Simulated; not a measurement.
# BeCo, r2SCAN: a self-consistent calculation at fixed positions

Program: an electronic-structure code (development build), plane waves with its own PAW datasets. The cell matches entry 9008806 of the Crystallography Open Database, at 1.013 times its volume per atom.

## Input

Lengths are in Å, energies in eV and positions fractional. Keys for the starting density, mixing and convergence are left out.

```yaml
crystal:
  lattice:
    - [2.617527, 0.0, 0.0]
    - [0.0, 2.617527, 0.0]
    - [0.0, 0.0, 2.617527]
  atoms:
    - { symbol: Be, position: [0.0, 0.0, 0.0] }
    - { symbol: Co, position: [0.5, 0.5, 0.5] }
kpoints:
  mp_grid: { grid: [7, 7, 7], shift: [0.5, 0.5, 0.5] }
magnetization:
  spin_polarized: false
scf:
  occupations: { method: fermi_dirac }
  lower_state_search: "off"
hamiltonian:
  pseudopotentials: { kind: paw }
  xc: r2scan
basis:
  ecutwfc: 500
```

## Result

- Free energy: -5225.2065 eV per cell, -2612.6032 eV per atom (its zero depends on the PAW datasets)
- Energy extrapolated to zero smearing: -5225.1638 eV per cell
- Valence electrons: 19
- k-points at the start of the run: 20
- Spin: not polarised

Electrons near each atom are the smooth valence density's integral over a sphere (radii in Å: Be 1.31, Co 1.39). The spheres may overlap, only waves up to 11 Å⁻¹ are summed, and the values aren't ionic charges.

| Atom | Electrons |
|---|---|
| Be 1 | 2.53 |
| Co 2 | 17.09 |

Long-wave Fourier components of the smooth valence density, as its integral over the cell times exp(-iG·r), in electrons:

| h k l | d, Å | Re | Im |
|---|---|---|---|
| 0 0 1 | 2.618 | -11.3 | 0.00 |
| 0 1 0 | 2.618 | -11.3 | 0.00 |
| 1 0 0 | 2.618 | -11.3 | 0.00 |
| 0 1 1 | 1.851 | 8.87 | 0.00 |
| 0 1 -1 | 1.851 | 8.87 | 0.00 |
| 1 0 1 | 1.851 | 8.87 | 0.00 |
| 1 0 -1 | 1.851 | 8.87 | 0.00 |
| 1 1 0 | 1.851 | 8.87 | 0.00 |
| 1 -1 0 | 1.851 | 8.87 | 0.00 |
| 1 1 1 | 1.511 | -7.24 | 0.00 |
| 1 1 -1 | 1.511 | -7.24 | 0.00 |
| 1 -1 1 | 1.511 | -7.24 | 0.00 |
| 1 -1 -1 | 1.511 | -7.24 | 0.00 |
| 0 0 2 | 1.309 | 5.78 | 0.00 |

This state isn't known to be the ground state.
